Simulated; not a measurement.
# Si6Sc10, r2SCAN: a self-consistent calculation at fixed positions

Program: an electronic-structure code (development build), plane waves with its own PAW datasets. The cell is a known structure type with other elements put in, at an estimated volume, with no exact symmetry. It was generated, and needn't be a real material.

## Input

Lengths are in Å, energies in eV and positions fractional. Keys for the starting density, mixing and convergence are left out.

```yaml
crystal:
  lattice:
    - [-0.06255655, 6.67346611, 0.04904787]
    - [6.86216721, -0.06255655, -0.0283402]
    - [3.42543684, 3.26109533, -6.25867054]
  atoms:
    - { symbol: Si, position: [0.256577, 0.262737, 0.500028] }
    - { symbol: Si, position: [0.758633, 0.735509, 0.501018] }
    - { symbol: Sc, position: [0.817186, 0.324869, 0.685594] }
    - { symbol: Sc, position: [0.307584, 0.480087, 0.696361] }
    - { symbol: Sc, position: [0.465782, 0.981266, 0.706055] }
    - { symbol: Sc, position: [0.972616, 0.817231, 0.701504] }
    - { symbol: Sc, position: [0.678278, 0.518996, 0.29628] }
    - { symbol: Sc, position: [0.191702, 0.692827, 0.301855] }
    - { symbol: Sc, position: [0.020705, 0.182601, 0.30367] }
    - { symbol: Sc, position: [0.508026, 0.002445, 0.309656] }
    - { symbol: Sc, position: [0.008324, 0.012928, 0.976457] }
    - { symbol: Sc, position: [0.512424, 0.507605, 0.992621] }
    - { symbol: Si, position: [0.873577, 0.368039, 0.005078] }
    - { symbol: Si, position: [0.372218, 0.129768, 0.004684] }
    - { symbol: Si, position: [0.132445, 0.613552, 0.001646] }
    - { symbol: Si, position: [0.621225, 0.879628, 0.000728] }
kpoints:
  mp_grid: { grid: [3, 3, 3], shift: [0.0, 0.5, 0.0] }
magnetization:
  spin_polarized: false
scf:
  occupations: { method: methfessel_paxton, width: 0.0275 }
  lower_state_search: "off"
hamiltonian:
  pseudopotentials: { kind: paw }
  xc: r2scan
basis:
  ecutwfc: 500
```

## Result

- Free energy: -25250.8406 eV per cell, -1578.1775 eV per atom (its zero depends on the PAW datasets)
- Energy extrapolated to zero smearing: -25250.8406 eV per cell
- Valence electrons: 134
- k-points at the start of the run: 14
- Spin: not polarised

Electrons near each atom are the smooth valence density's integral over a sphere (radii in Å: Si 1.40, Sc 1.40). The spheres may overlap, only waves up to 11 Å⁻¹ are summed, and the values aren't ionic charges.

| Atom | Electrons |
|---|---|
| Si 1 | 3.55 |
| Si 2 | 3.49 |
| Sc 3 | 9.65 |
| Sc 4 | 9.68 |
| Sc 5 | 9.65 |
| Sc 6 | 9.65 |
| Sc 7 | 9.66 |
| Sc 8 | 9.68 |
| Sc 9 | 9.64 |
| Sc 10 | 9.63 |
| Sc 11 | 9.73 |
| Sc 12 | 9.76 |
| Si 13 | 3.72 |
| Si 14 | 3.72 |
| Si 15 | 3.69 |
| Si 16 | 3.74 |

Long-wave Fourier components of the smooth valence density, as its integral over the cell times exp(-iG·r), in electrons:

| h k l | d, Å | Re | Im |
|---|---|---|---|
| 0 0 1 | 6.268 | 0.37 | 1.61 |
| 0 1 1 | 6.039 | 1.18 | 0.45 |
| 0 1 0 | 5.998 | -0.41 | 0.65 |
| 1 0 0 | 5.925 | -0.27 | -1.60 |
| 1 0 1 | 5.855 | -0.59 | 2.27 |
| 1 -1 0 | 4.828 | 0.69 | -0.35 |
| 1 1 1 | 4.740 | -1.37 | -1.59 |
| 1 -1 -1 | 3.855 | 12.0 | -1.14 |
| 1 -1 1 | 3.796 | 13.6 | 1.46 |
| 1 1 0 | 3.789 | 11.6 | -4.33 |
| 1 1 2 | 3.772 | 12.9 | 2.20 |
| 0 1 2 | 3.582 | -2.32 | 1.87 |
| 1 0 -1 | 3.565 | -0.31 | -1.30 |
| 0 1 -1 | 3.556 | -0.30 | -0.45 |

This state isn't known to be the ground state.
